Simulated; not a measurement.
# Nd2Au2, r2SCAN +U: a self-consistent calculation at fixed positions

Program: an electronic-structure code (development build), plane waves with its own PAW datasets. The cell matches entry 1510256 of the Crystallography Open Database, at 0.969 times its volume per atom.

## Input

Lengths are in Å, energies in eV and positions fractional. Keys for the starting density, mixing and convergence are left out.

```yaml
crystal:
  lattice:
    - [3.62066711, 0.0, 0.0]
    - [0.0, 7.24133421, 0.0]
    - [0.0, 0.0, 3.62066711]
  atoms:
    - { symbol: Nd, position: [0.5, 0.25, 0.5] }
    - { symbol: Nd, position: [0.5, 0.75, 0.5] }
    - { symbol: Au, position: [0.0, 0.0, 0.0] }
    - { symbol: Au, position: [0.0, 0.5, 0.0] }
kpoints:
  mp_grid: { grid: [5, 3, 5], shift: [0.5, 0.5, 0.5] }
magnetization:
  spin_polarized: true
scf:
  occupations: { method: fermi_dirac }
hamiltonian:
  pseudopotentials: { kind: paw }
  xc: r2scan
  hubbard:
    projectors: all-electron-ortho-atomic
    sites: [{ species: Nd, l: f, u: 4.67, j: 0.68 }]
basis:
  ecutwfc: 500
```

## Result

- Free energy: -41021.9479 eV per cell, -10255.4870 eV per atom (its zero depends on the PAW datasets)
- Energy extrapolated to zero smearing: -41021.8977 eV per cell
- Valence electrons: 66
- k-points at the start of the run: 38 (the crystal's symmetry wasn't imposed)
- Spin: collinear
- Total spin moment of the cell: about 7.1 μB

Electrons near each atom are the smooth valence density's integral over a sphere (radii in Å: Nd 1.40, Au 1.40). The spheres may overlap, only waves up to 11 Å⁻¹ are summed, and the values aren't ionic charges. The spin moments are the program's own, from other spheres that don't overlap.

| Atom | Electrons | Spin moment, μB |
|---|---|---|
| Nd 1 | 11.51 | 3.21 |
| Nd 2 | 11.51 | 3.21 |
| Au 3 | 17.96 | 0.05 |
| Au 4 | 17.96 | 0.05 |

Long-wave Fourier components of the smooth valence density, as its integral over the cell times exp(-iG·r), in electrons:

| h k l | d, Å | Re | Im |
|---|---|---|---|
| 0 0 1 | 3.621 | 11.2 | 0.00 |
| 1 0 0 | 3.621 | 11.2 | 0.00 |
| 0 2 0 | 3.621 | 11.2 | 0.00 |
| 1 0 1 | 2.560 | 30.2 | 0.00 |
| 1 0 -1 | 2.560 | 30.2 | 0.00 |
| 0 2 1 | 2.560 | 30.2 | 0.00 |
| 0 2 -1 | 2.560 | 30.2 | 0.00 |
| 1 2 0 | 2.560 | 30.2 | 0.00 |
| 1 -2 0 | 2.560 | 30.2 | 0.00 |
| 1 2 1 | 2.090 | 7.91 | 0.00 |
| 1 2 -1 | 2.090 | 7.90 | 0.00 |
| 1 -2 1 | 2.090 | 7.91 | 0.00 |
| 1 -2 -1 | 2.090 | 7.90 | 0.00 |
| 0 0 2 | 1.810 | 16.3 | 0.00 |

This state isn't known to be the ground state. An open f shell has many self-consistent states, and a run often ends in a higher one.
